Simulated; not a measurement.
# F6MgPdTe, PBE: a self-consistent calculation at fixed positions

Program: an electronic-structure code (development build), plane waves with its own PAW datasets. The cell is a crystal's, with a point defect. It was generated, and needn't be a real material.

## Input

Lengths are in Å, energies in eV and positions fractional. Keys for the starting density, mixing and convergence are left out.

```yaml
crystal:
  lattice:
    - [2.644357, 4.773556, -0.112189]
    - [-2.857274, 4.896484, 0.109822]
    - [-0.129342, -3.22458, 5.127835]
  atoms:
    - { symbol: F, position: [0.277026, 0.6178, 0.785126] }
    - { symbol: F, position: [0.917425, 0.228263, 0.809105] }
    - { symbol: F, position: [0.627685, 0.909982, 0.798598] }
    - { symbol: F, position: [0.787733, 0.357712, 0.234202] }
    - { symbol: F, position: [0.090113, 0.751167, 0.221463] }
    - { symbol: F, position: [0.376932, 0.106637, 0.236824] }
    - { symbol: Mg, position: [0.508424, 0.485241, 0.499527] }
    - { symbol: Pd, position: [0.011823, 0.967098, 0.981199] }
    - { symbol: Te, position: [0.264764, 0.196592, 0.62544] }
kpoints:
  mp_grid: { grid: [4, 4, 4], shift: [0.5, 0.5, 0.0] }
magnetization:
  spin_polarized: true
  magnetic_field: 18.31
scf:
  occupations: { method: fermi_dirac, width: 0.1207 }
hamiltonian:
  pseudopotentials: { kind: paw }
  xc: pbe
basis:
  ecutwfc: 420
```

## Result

- Free energy: -20722.6896 eV per cell, -2302.5211 eV per atom (its zero depends on the PAW datasets)
- Energy extrapolated to zero smearing: -20722.6134 eV per cell
- Valence electrons: 86
- k-points at the start of the run: 32
- Spin: collinear
- Total spin moment of the cell: about 0.0 μB

Electrons near each atom are the smooth valence density's integral over a sphere (radii in Å: F 0.96, Mg 1.40, Pd 1.40, Te 1.40). The spheres may overlap, only waves up to 11 Å⁻¹ are summed, and the values aren't ionic charges. The spin moments are the program's own, from other spheres that don't overlap.

| Atom | Electrons | Spin moment, μB |
|---|---|---|
| F 1 | 6.70 | -0.01 |
| F 2 | 6.72 | -0.02 |
| F 3 | 6.79 | 0.00 |
| F 4 | 6.63 | 0.04 |
| F 5 | 6.66 | 0.01 |
| F 6 | 6.66 | -0.02 |
| Mg 7 | 8.66 | 0.00 |
| Pd 8 | 17.64 | 0.64 |
| Te 9 | 14.02 | -0.14 |

Long-wave Fourier components of the smooth valence density, as its integral over the cell times exp(-iG·r), in electrons:

| h k l | d, Å | Re | Im |
|---|---|---|---|
| 0 0 1 | 5.115 | 5.76 | 9.71 |
| 0 1 0 | 4.731 | 12.9 | -10.6 |
| 1 1 -1 | 4.612 | 14.7 | 8.37 |
| 1 0 0 | 4.394 | 7.59 | -12.7 |
| 1 0 -1 | 4.125 | 17.9 | 8.72 |
| 1 1 0 | 4.082 | 14.1 | -0.60 |
| 0 1 -1 | 3.986 | 15.8 | 6.62 |
| 0 1 1 | 3.118 | 19.6 | 13.4 |
| 1 1 -2 | 3.009 | 16.5 | -10.6 |
| 1 0 1 | 2.871 | 23.6 | 4.69 |
| 1 2 -1 | 2.833 | 10.0 | -0.21 |
| 1 -1 0 | 2.742 | 11.0 | -5.09 |
| 2 1 -1 | 2.725 | 10.2 | -4.43 |
| 1 0 -2 | 2.652 | 12.5 | -2.16 |

This state isn't known to be the ground state.
